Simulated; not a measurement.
# Cl6Y2, a composed functional: a self-consistent calculation at fixed positions

Program: an electronic-structure code (development build), plane waves with its own PAW datasets. The cell is a known structure type with other elements put in, then strained and with its atoms displaced. It was generated, and needn't be a real material.

## Input

Lengths are in Å, energies in eV and positions fractional. Keys for the starting density, mixing and convergence are left out.

```yaml
crystal:
  lattice:
    - [3.294594, 5.714145, 0.045621]
    - [-3.265874, 5.697563, 0.01428]
    - [0.019522, -3.771796, 6.073789]
  atoms:
    - { symbol: Cl, position: [0.064862, 0.407122, 0.241191] }
    - { symbol: Cl, position: [0.766061, 0.049676, 0.247964] }
    - { symbol: Cl, position: [0.457325, 0.734977, 0.261351] }
    - { symbol: Cl, position: [0.899521, 0.591697, 0.755326] }
    - { symbol: Cl, position: [0.25328, 0.926581, 0.755725] }
    - { symbol: Cl, position: [0.603261, 0.265053, 0.742091] }
    - { symbol: "Y", position: [0.31746, 0.326844, 0.999787] }
    - { symbol: "Y", position: [0.659813, 0.684233, 0.984825] }
kpoints:
  mp_grid: { grid: [4, 4, 3], shift: [0.0, 0.0, 0.0] }
magnetization:
  spin_polarized: false
scf:
  occupations: { method: fermi_dirac }
  lower_state_search: "off"
hamiltonian:
  pseudopotentials: { kind: paw }
  xc:
    exchange: { pbe: { weight: 1.0, kappa: 0.652, mu: 0.191 } }
    correlation: pbe
basis:
  ecutwfc: 420
```

## Result

- Free energy: -14107.3089 eV per cell, -1763.4136 eV per atom (its zero depends on the PAW datasets)
- Energy extrapolated to zero smearing: -14107.3089 eV per cell
- Valence electrons: 64
- k-points at the start of the run: 26
- Spin: not polarised

Electrons near each atom are the smooth valence density's integral over a sphere (radii in Å: Cl 1.28, Y 1.40). The spheres may overlap, only waves up to 11 Å⁻¹ are summed, and the values aren't ionic charges.

| Atom | Electrons |
|---|---|
| Cl 1 | 6.21 |
| Cl 2 | 6.24 |
| Cl 3 | 6.21 |
| Cl 4 | 6.27 |
| Cl 5 | 6.27 |
| Cl 6 | 6.21 |
| Y 7 | 8.74 |
| Y 8 | 8.99 |

Long-wave Fourier components of the smooth valence density, as its integral over the cell times exp(-iG·r), in electrons:

| h k l | d, Å | Re | Im |
|---|---|---|---|
| 0 0 1 | 6.093 | 17.3 | 0.78 |
| 1 0 0 | 5.462 | -7.55 | 2.59 |
| 1 1 -1 | 5.430 | -11.0 | -1.92 |
| 0 1 0 | 5.415 | -7.14 | 1.03 |
| 1 1 0 | 4.863 | -9.69 | -2.67 |
| 0 1 -1 | 4.828 | -6.88 | 0.81 |
| 1 0 -1 | 4.807 | -6.26 | 0.12 |
| 1 0 1 | 3.589 | -4.91 | -1.13 |
| 0 1 1 | 3.554 | -5.19 | -0.40 |
| 1 1 -2 | 3.549 | -8.83 | 2.02 |
| 2 1 -1 | 3.298 | 0.24 | 1.37 |
| 1 2 -1 | 3.284 | -3.62 | -0.57 |
| 1 -1 0 | 3.280 | 2.39 | 1.71 |
| 1 1 1 | 3.093 | -6.21 | 0.60 |

This state isn't known to be the ground state.
